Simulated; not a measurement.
# K2In2Te4, a composed functional: a self-consistent calculation at fixed positions

Program: an electronic-structure code (development build), plane waves with its own PAW datasets. The cell matches entry 2001367 of the Crystallography Open Database, at 1.026 times its volume per atom.

## Input

Lengths are in Å, energies in eV and positions fractional. Keys for the starting density, mixing and convergence are left out.

```yaml
crystal:
  lattice:
    - [-4.33623647, 4.33623647, 3.68766702]
    - [4.33623647, -4.33623647, 3.68766702]
    - [4.33623647, 4.33623647, -3.68766702]
  atoms:
    - { symbol: K, position: [0.25, 0.25, 0.0] }
    - { symbol: K, position: [0.75, 0.75, 0.0] }
    - { symbol: In, position: [0.75, 0.25, 0.5] }
    - { symbol: In, position: [0.25, 0.75, 0.5] }
    - { symbol: Te, position: [0.17544, 0.32456, 0.5] }
    - { symbol: Te, position: [0.32456, 0.82456, 0.14912] }
    - { symbol: Te, position: [0.82456, 0.67544, 0.5] }
    - { symbol: Te, position: [0.67544, 0.17544, 0.85088] }
kpoints:
  mp_grid: { grid: [3, 3, 3], shift: [0.0, 0.0, 0.0] }
magnetization:
  spin_polarized: false
scf:
  occupations: { method: fermi_dirac }
  lower_state_search: "off"
hamiltonian:
  pseudopotentials: { kind: paw }
  xc: { exchange: b88, correlation: lyp }
basis:
  ecutwfc: 420
```

## Result

- Free energy: -42309.2264 eV per cell, -5288.6533 eV per atom (its zero depends on the PAW datasets)
- Energy extrapolated to zero smearing: -42309.2260 eV per cell
- Valence electrons: 108
- k-points at the start of the run: 6
- Spin: not polarised

Electrons near each atom are the smooth valence density's integral over a sphere (radii in Å: K 1.40, In 1.40, Te 1.40). The spheres may overlap, only waves up to 11 Å⁻¹ are summed, and the values aren't ionic charges.

| Atom | Electrons |
|---|---|
| K 1 | 7.82 |
| K 2 | 7.82 |
| In 3 | 11.45 |
| In 4 | 11.45 |
| Te 5 | 14.17 |
| Te 6 | 14.17 |
| Te 7 | 14.17 |
| Te 8 | 14.17 |

Long-wave Fourier components of the smooth valence density, as its integral over the cell times exp(-iG·r), in electrons:

| h k l | d, Å | Re | Im |
|---|---|---|---|
| 0 0 1 | 6.132 | -18.5 | 0.00 |
| 1 -1 0 | 6.132 | -18.5 | 0.00 |
| 1 -1 1 | 4.336 | 3.52 | 0.00 |
| 1 -1 -1 | 4.336 | 3.52 | 0.00 |
| 1 1 -1 | 3.688 | 15.1 | 0.00 |
| 0 1 1 | 3.433 | 30.3 | 0.00 |
| 0 1 -2 | 3.433 | -30.3 | 0.00 |
| 1 0 1 | 3.433 | -30.3 | 0.00 |
| 1 0 -2 | 3.433 | 30.3 | 0.00 |
| 1 -2 0 | 3.433 | -30.3 | 0.00 |
| 1 -2 1 | 3.433 | 30.3 | 0.00 |
| 2 -1 0 | 3.433 | 30.3 | 0.00 |
| 2 -1 -1 | 3.433 | -30.3 | 0.00 |
| 0 2 -1 | 3.160 | -2.81 | 0.00 |

This state isn't known to be the ground state.
